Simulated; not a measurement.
# O4Au2Al2Na3H3, r2SCAN: a self-consistent calculation at fixed positions

Program: an electronic-structure code (development build), plane waves with its own PAW datasets. The cell is a stack of two films. It was generated, and needn't be a real material.

## Input

Lengths are in Å, energies in eV and positions fractional. Keys for the starting density, mixing and convergence are left out.

```yaml
crystal:
  lattice:
    - [3.027947, 0.00541, -0.033029]
    - [-0.684567, 3.016159, -0.024157]
    - [-0.19627, -0.200488, 17.782244]
  atoms:
    - { symbol: O, position: [0.51552, 0.305178, 0.215617] }
    - { symbol: O, position: [0.84846, 0.071906, 0.461978] }
    - { symbol: O, position: [0.453667, 0.278215, 0.38406] }
    - { symbol: O, position: [0.829378, 0.997591, 0.123964] }
    - { symbol: Au, position: [0.505934, 0.359767, 0.310981] }
    - { symbol: Au, position: [0.878318, 0.043797, 0.045513] }
    - { symbol: Al, position: [0.174005, 0.704914, 0.160041] }
    - { symbol: Al, position: [0.172586, 0.642752, 0.421701] }
    - { symbol: Na, position: [0.733309, 0.603084, 0.597823] }
    - { symbol: Na, position: [0.217248, 0.047138, 0.747385] }
    - { symbol: Na, position: [0.71505, 0.590078, 0.906063] }
    - { symbol: H, position: [0.236572, 0.083006, 0.583865] }
    - { symbol: H, position: [0.710358, 0.575314, 0.753606] }
    - { symbol: H, position: [0.260533, 0.097461, 0.916578] }
kpoints:
  mp_grid: { grid: [6, 6, 1], shift: [0.0, 0.5, 0.0] }
magnetization:
  spin_polarized: false
scf:
  occupations: { method: fermi_dirac }
  lower_state_search: "off"
hamiltonian:
  pseudopotentials: { kind: paw }
  xc: r2scan
basis:
  ecutwfc: 500
```

## Result

- Free energy: -34165.9734 eV per cell, -2440.4267 eV per atom (its zero depends on the PAW datasets)
- Energy extrapolated to zero smearing: -34165.9149 eV per cell
- Valence electrons: 98
- k-points at the start of the run: 18
- Spin: not polarised

Electrons near each atom are the smooth valence density's integral over a sphere (radii in Å: O 0.95, Au 1.40, Al 1.40, Na 1.40, H 0.66). The spheres may overlap, only waves up to 11 Å⁻¹ are summed, and the values aren't ionic charges.

| Atom | Electrons |
|---|---|
| O 1 | 6.03 |
| O 2 | 5.73 |
| O 3 | 7.45 |
| O 4 | 7.01 |
| Au 5 | 21.36 |
| Au 6 | 19.95 |
| Al 7 | 3.31 |
| Al 8 | 3.45 |
| Na 9 | 8.44 |
| Na 10 | 8.45 |
| Na 11 | 8.50 |
| H 12 | 0.65 |
| H 13 | 0.68 |
| H 14 | 0.65 |

Long-wave Fourier components of the smooth valence density, as its integral over the cell times exp(-iG·r), in electrons:

| h k l | d, Å | Re | Im |
|---|---|---|---|
| 0 0 1 | 17.776 | 5.19 | -20.8 |
| 0 0 2 | 8.888 | 0.75 | 2.31 |
| 0 0 3 | 5.925 | 16.6 | -6.95 |
| 0 0 4 | 4.444 | -1.98 | -16.1 |
| 0 0 5 | 3.555 | -6.73 | 0.98 |
| 0 1 0 | 3.017 | 5.75 | -16.9 |
| 0 1 -1 | 2.985 | 30.9 | 2.37 |
| 0 1 1 | 2.964 | -5.96 | 6.31 |
| 0 0 6 | 2.963 | -17.0 | -1.80 |
| 1 0 0 | 2.953 | -7.75 | 20.1 |
| 1 0 -1 | 2.926 | 8.00 | -5.12 |
| 1 0 1 | 2.901 | 16.8 | 20.7 |
| 0 1 -2 | 2.876 | 2.04 | 23.1 |
| 0 1 2 | 2.838 | 18.3 | -5.05 |

This state isn't known to be the ground state.
